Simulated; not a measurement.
# Re4Hf2, a composed functional: a self-consistent calculation at fixed positions

Program: an electronic-structure code (development build), plane waves with its own PAW datasets. The cell is a known structure type with other elements put in, at an estimated volume. It was generated, and needn't be a real material.

## Input

Lengths are in Å, energies in eV and positions fractional. Keys for the starting density, mixing and convergence are left out.

```yaml
crystal:
  lattice:
    - [3.59045, 0.0, 0.0]
    - [1.795225, -7.12321, 0.0]
    - [0.0, 0.0, -3.560138]
  atoms:
    - { symbol: Re, position: [0.441, 0.118, 0.75] }
    - { symbol: Re, position: [0.559, 0.882, 0.25] }
    - { symbol: Hf, position: [0.106, 0.788, 0.75] }
    - { symbol: Hf, position: [0.894, 0.212, 0.25] }
    - { symbol: Re, position: [0.75, 0.5, 0.75] }
    - { symbol: Re, position: [0.25, 0.5, 0.25] }
kpoints:
  mp_grid: { grid: [5, 3, 5], shift: [0.5, 0.5, 0.0] }
magnetization:
  spin_polarized: false
scf:
  occupations: { method: fermi_dirac }
  lower_state_search: "off"
hamiltonian:
  pseudopotentials: { kind: paw }
  xc: { exchange: rpw86, correlation: vwn5 }
basis:
  ecutwfc: 420
```

## Result

- Free energy: -75869.8190 eV per cell, -12644.9698 eV per atom (its zero depends on the PAW datasets)
- Energy extrapolated to zero smearing: -75869.7191 eV per cell
- Valence electrons: 112
- k-points at the start of the run: 24
- Spin: not polarised

Electrons near each atom are the smooth valence density's integral over a sphere (radii in Å: Re 1.40, Hf 1.40). The spheres may overlap, only waves up to 11 Å⁻¹ are summed, and the values aren't ionic charges.

| Atom | Electrons |
|---|---|
| Re 1 | 14.29 |
| Re 2 | 14.29 |
| Hf 3 | 24.78 |
| Hf 4 | 24.78 |
| Re 5 | 14.26 |
| Re 6 | 14.26 |

Long-wave Fourier components of the smooth valence density, as its integral over the cell times exp(-iG·r), in electrons:

| h k l | d, Å | Re | Im |
|---|---|---|---|
| 0 1 0 | 7.123 | 4.33 | 0.00 |
| 0 2 0 | 3.562 | -13.2 | 0.00 |
| 1 0 0 | 3.482 | 12.3 | 0.00 |
| 1 1 0 | 3.482 | 12.3 | 0.00 |
| 0 1 1 | 3.184 | -23.4 | 0.00 |
| 0 1 -1 | 3.184 | 23.4 | 0.00 |
| 1 2 0 | 2.864 | -21.2 | 0.00 |
| 1 -1 0 | 2.864 | -21.2 | 0.00 |
| 0 2 1 | 2.518 | -0.66 | 0.00 |
| 0 2 -1 | 2.518 | 0.66 | 0.00 |
| 1 0 1 | 2.489 | 10.3 | 0.00 |
| 1 0 -1 | 2.489 | -10.3 | 0.00 |
| 1 1 1 | 2.489 | -10.3 | 0.00 |
| 1 1 -1 | 2.489 | 10.3 | 0.00 |

This state isn't known to be the ground state.
